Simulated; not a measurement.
# Si2Ca4Os4, PBE: a self-consistent calculation at fixed positions

Program: an electronic-structure code (development build), plane waves with its own PAW datasets. The cell is a known structure type with other elements put in, then strained and with its atoms displaced. It was generated, and needn't be a real material.

## Input

Lengths are in Å, energies in eV and positions fractional. Keys for the starting density, mixing and convergence are left out.

```yaml
crystal:
  lattice:
    - [4.844195, 2.948843, -0.014675]
    - [4.785558, -2.851638, 0.103958]
    - [1.224506, 0.159383, -7.244848]
  atoms:
    - { symbol: Si, position: [0.586274, 0.446214, 0.733071] }
    - { symbol: Si, position: [0.47746, 0.586296, 0.238164] }
    - { symbol: Ca, position: [0.758461, 0.956352, 0.133291] }
    - { symbol: Ca, position: [0.080863, 0.235284, 0.368731] }
    - { symbol: Ca, position: [0.272878, 7.2e-05, 0.884428] }
    - { symbol: Ca, position: [0.022952, 0.732566, 0.628395] }
    - { symbol: Os, position: [0.734304, 0.534476, 0.997726] }
    - { symbol: Os, position: [0.530505, 0.227584, 0.525587] }
    - { symbol: Os, position: [0.164154, 0.541641, 0.034324] }
    - { symbol: Os, position: [0.507304, 0.713075, 0.485221] }
kpoints:
  mp_grid: { grid: [4, 4, 3], shift: [0.0, 0.5, 0.5] }
magnetization:
  spin_polarized: false
scf:
  occupations: { method: fermi_dirac }
  lower_state_search: "off"
hamiltonian:
  pseudopotentials: { kind: paw }
  xc: pbe
basis:
  ecutwfc: 420
```

## Result

- Free energy: -54074.1651 eV per cell, -5407.4165 eV per atom (its zero depends on the PAW datasets)
- Energy extrapolated to zero smearing: -54074.0599 eV per cell
- Valence electrons: 112
- k-points at the start of the run: 24
- Spin: not polarised

Electrons near each atom are the smooth valence density's integral over a sphere (radii in Å: Si 1.40, Ca 1.40, Os 1.40). The spheres may overlap, only waves up to 11 Å⁻¹ are summed, and the values aren't ionic charges.

| Atom | Electrons |
|---|---|
| Si 1 | 4.22 |
| Si 2 | 4.73 |
| Ca 3 | 8.82 |
| Ca 4 | 8.59 |
| Ca 5 | 8.60 |
| Ca 6 | 8.63 |
| Os 7 | 15.26 |
| Os 8 | 14.97 |
| Os 9 | 14.92 |
| Os 10 | 15.36 |

Long-wave Fourier components of the smooth valence density, as its integral over the cell times exp(-iG·r), in electrons:

| h k l | d, Å | Re | Im |
|---|---|---|---|
| 0 0 1 | 7.251 | 0.23 | -2.75 |
| 1 0 0 | 4.979 | -11.3 | 1.00 |
| 0 1 0 | 4.920 | -15.8 | 8.56 |
| 1 1 0 | 4.755 | -2.94 | -1.04 |
| 1 0 1 | 4.349 | 23.3 | -0.75 |
| 1 1 1 | 4.298 | -8.55 | 1.66 |
| 0 1 1 | 4.162 | -15.2 | 8.28 |
| 0 1 -1 | 3.986 | -7.92 | 5.61 |
| 1 0 -1 | 3.897 | 13.7 | 3.73 |
| 1 1 -1 | 3.717 | -6.23 | -4.89 |
| 0 0 2 | 3.626 | 37.5 | -6.36 |
| 1 1 2 | 3.130 | 28.1 | -3.13 |
| 1 0 2 | 3.110 | -2.65 | 0.44 |
| 0 1 2 | 2.986 | -6.46 | 8.47 |

This state isn't known to be the ground state.
